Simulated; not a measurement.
# PrF, RPBE: a self-consistent calculation at fixed positions

Program: an electronic-structure code (development build), plane waves with its own PAW datasets. The cell is a known structure type with other elements put in, at an estimated volume. It was generated, and needn't be a real material.

## Input

Lengths are in Å, energies in eV and positions fractional. Keys for the starting density, mixing and convergence are left out.

```yaml
crystal:
  lattice:
    - [3.78115735, 0.0, 0.0]
    - [0.0, 3.78115735, 0.0]
    - [0.0, 0.0, 3.78115735]
  atoms:
    - { symbol: Pr, position: [0.0, 0.0, 0.0] }
    - { symbol: F, position: [0.5, 0.5, 0.5] }
kpoints:
  mp_grid: { grid: [5, 5, 5], shift: [0.5, 0.5, 0.5] }
magnetization:
  spin_polarized: false
scf:
  occupations: { method: gaussian, width: 0.044 }
  lower_state_search: "off"
hamiltonian:
  pseudopotentials: { kind: paw }
  xc: rpbe
basis:
  ecutwfc: 420
```

## Result

- Free energy: -7753.9637 eV per cell, -3876.9819 eV per atom (its zero depends on the PAW datasets)
- Energy extrapolated to zero smearing: -7753.9390 eV per cell
- Valence electrons: 20
- k-points at the start of the run: 10
- Spin: not polarised

Electrons near each atom are the smooth valence density's integral over a sphere (radii in Å: Pr 1.40, F 0.96). The spheres may overlap, only waves up to 11 Å⁻¹ are summed, and the values aren't ionic charges.

| Atom | Electrons |
|---|---|
| Pr 1 | 10.41 |
| F 2 | 6.60 |

Long-wave Fourier components of the smooth valence density, as its integral over the cell times exp(-iG·r), in electrons:

| h k l | d, Å | Re | Im |
|---|---|---|---|
| 0 0 1 | 3.781 | 1.31 | 0.00 |
| 0 1 0 | 3.781 | 1.31 | 0.00 |
| 1 0 0 | 3.781 | 1.31 | 0.00 |
| 0 1 1 | 2.674 | 9.90 | 0.00 |
| 0 1 -1 | 2.674 | 9.90 | 0.00 |
| 1 0 1 | 2.674 | 9.90 | 0.00 |
| 1 0 -1 | 2.674 | 9.90 | 0.00 |
| 1 1 0 | 2.674 | 9.90 | 0.00 |
| 1 -1 0 | 2.674 | 9.90 | 0.00 |
| 1 1 1 | 2.183 | -1.23 | 0.00 |
| 1 1 -1 | 2.183 | -1.23 | 0.00 |
| 1 -1 1 | 2.183 | -1.23 | 0.00 |
| 1 -1 -1 | 2.183 | -1.23 | 0.00 |
| 0 0 2 | 1.891 | 5.96 | 0.00 |

A later search on this cell and these settings reached a state 20 meV per atom lower, so the state above isn't the ground state.
